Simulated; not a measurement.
# Ho2Si3Co2, PBE: a self-consistent calculation at fixed positions

Program: an electronic-structure code (development build), plane waves with its own PAW datasets. The cell is a crystal's, with a point defect. It was generated, and needn't be a real material.

## Input

Lengths are in Å, energies in eV and positions fractional. Keys for the starting density, mixing and convergence are left out.

```yaml
crystal:
  lattice:
    - [3.863144, 0.010807, -0.10264]
    - [1.909514, -8.177112, -0.209977]
    - [0.101648, -0.076976, -3.976327]
  atoms:
    - { symbol: Ho, position: [0.106226, 0.791351, 0.757149] }
    - { symbol: Ho, position: [0.9111, 0.217873, 0.242338] }
    - { symbol: Si, position: [0.235416, 0.490335, 0.251617] }
    - { symbol: Si, position: [0.745544, 0.519213, 0.716839] }
    - { symbol: Si, position: [0.560357, 0.910918, 0.25529] }
    - { symbol: Co, position: [0.698643, 0.636133, 0.247546] }
    - { symbol: Co, position: [0.313784, 0.360662, 0.734849] }
kpoints:
  mp_grid: { grid: [5, 3, 5], shift: [0.5, 0.5, 0.0] }
magnetization:
  spin_polarized: false
scf:
  occupations: { method: fermi_dirac }
  lower_state_search: "off"
hamiltonian:
  pseudopotentials: { kind: paw }
  xc: pbe
basis:
  ecutwfc: 420
```

## Result

- Free energy: -34796.6833 eV per cell, -4970.9548 eV per atom (its zero depends on the PAW datasets)
- Energy extrapolated to zero smearing: -34795.9945 eV per cell
- Valence electrons: 88
- k-points at the start of the run: 38
- Spin: not polarised

Electrons near each atom are the smooth valence density's integral over a sphere (radii in Å: Ho 1.40, Si 1.40, Co 1.39). The spheres may overlap, only waves up to 11 Å⁻¹ are summed, and the values aren't ionic charges.

| Atom | Electrons |
|---|---|
| Ho 1 | 19.02 |
| Ho 2 | 18.93 |
| Si 3 | 3.99 |
| Si 4 | 4.00 |
| Si 5 | 3.31 |
| Co 6 | 17.51 |
| Co 7 | 17.09 |

Long-wave Fourier components of the smooth valence density, as its integral over the cell times exp(-iG·r), in electrons:

| h k l | d, Å | Re | Im |
|---|---|---|---|
| 0 1 0 | 8.178 | -16.0 | 1.59 |
| 0 2 0 | 4.089 | -28.6 | 3.28 |
| 0 0 1 | 3.970 | -0.18 | -2.15 |
| 1 0 0 | 3.762 | 13.8 | -0.30 |
| 1 1 0 | 3.750 | 7.25 | -1.87 |
| 0 1 1 | 3.627 | -6.69 | 0.74 |
| 0 1 -1 | 3.518 | 9.19 | 1.27 |
| 1 -1 0 | 3.160 | 13.3 | 0.06 |
| 1 2 0 | 3.139 | 11.7 | 0.23 |
| 0 2 1 | 2.905 | -36.2 | -1.52 |
| 1 1 1 | 2.811 | -35.5 | 1.82 |
| 0 2 -1 | 2.794 | 33.2 | -1.08 |
| 1 0 1 | 2.790 | 37.5 | -0.08 |
| 0 3 0 | 2.726 | 2.88 | 2.78 |

This state isn't known to be the ground state.
